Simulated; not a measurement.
# Pd2YbSi2, PBE: a self-consistent calculation at fixed positions

Program: an electronic-structure code (development build), plane waves with its own PAW datasets. The cell is strained, with displaced atoms. It was generated, and needn't be a real material.

## Input

Lengths are in Å, energies in eV and positions fractional. Keys for the starting density, mixing and convergence are left out.

```yaml
crystal:
  lattice:
    - [-0.026846, 4.045898, 0.029033]
    - [4.007655, -0.026846, -0.025503]
    - [2.021126, 1.974551, -4.819702]
  atoms:
    - { symbol: Pd, position: [0.762638, 0.234114, 0.488342] }
    - { symbol: Pd, position: [0.288049, 0.794806, 0.476555] }
    - { symbol: Yb, position: [0.991259, 0.993635, 0.987408] }
    - { symbol: Si, position: [0.369929, 0.387828, 0.249964] }
    - { symbol: Si, position: [0.630448, 0.626301, 0.730366] }
kpoints:
  mp_grid: { grid: [5, 5, 4], shift: [0.0, 0.0, 0.5] }
magnetization:
  spin_polarized: false
scf:
  occupations: { method: fermi_dirac }
  lower_state_search: "off"
hamiltonian:
  pseudopotentials: { kind: paw }
  xc: pbe
basis:
  ecutwfc: 420
```

## Result

- Free energy: -29015.4507 eV per cell, -5803.0901 eV per atom (its zero depends on the PAW datasets)
- Energy extrapolated to zero smearing: -29015.3692 eV per cell
- Valence electrons: 68
- k-points at the start of the run: 50
- Spin: not polarised

Electrons near each atom are the smooth valence density's integral over a sphere (radii in Å: Pd 1.40, Yb 1.40, Si 1.40). The spheres may overlap, only waves up to 11 Å⁻¹ are summed, and the values aren't ionic charges.

| Atom | Electrons |
|---|---|
| Pd 1 | 17.91 |
| Pd 2 | 17.93 |
| Yb 3 | 22.09 |
| Si 4 | 4.13 |
| Si 5 | 4.02 |

Long-wave Fourier components of the smooth valence density, as its integral over the cell times exp(-iG·r), in electrons:

| h k l | d, Å | Re | Im |
|---|---|---|---|
| 0 0 1 | 4.821 | -9.96 | -1.73 |
| 1 0 0 | 3.749 | 13.8 | 1.37 |
| 0 1 1 | 3.717 | 11.9 | 2.07 |
| 1 0 1 | 3.711 | 16.9 | 2.26 |
| 0 1 0 | 3.684 | 20.8 | 0.39 |
| 1 -1 0 | 2.866 | -4.42 | 1.87 |
| 1 1 1 | 2.828 | -3.99 | 5.81 |
| 1 0 -1 | 2.534 | 17.8 | -1.03 |
| 0 1 2 | 2.523 | 17.5 | 3.25 |
| 1 0 2 | 2.499 | 14.9 | 3.18 |
| 0 1 -1 | 2.492 | 10.9 | 0.24 |
| 1 -1 -1 | 2.484 | 33.4 | -4.39 |
| 1 -1 1 | 2.443 | 33.1 | 2.11 |
| 1 1 0 | 2.441 | 32.0 | -3.24 |

This state isn't known to be the ground state.
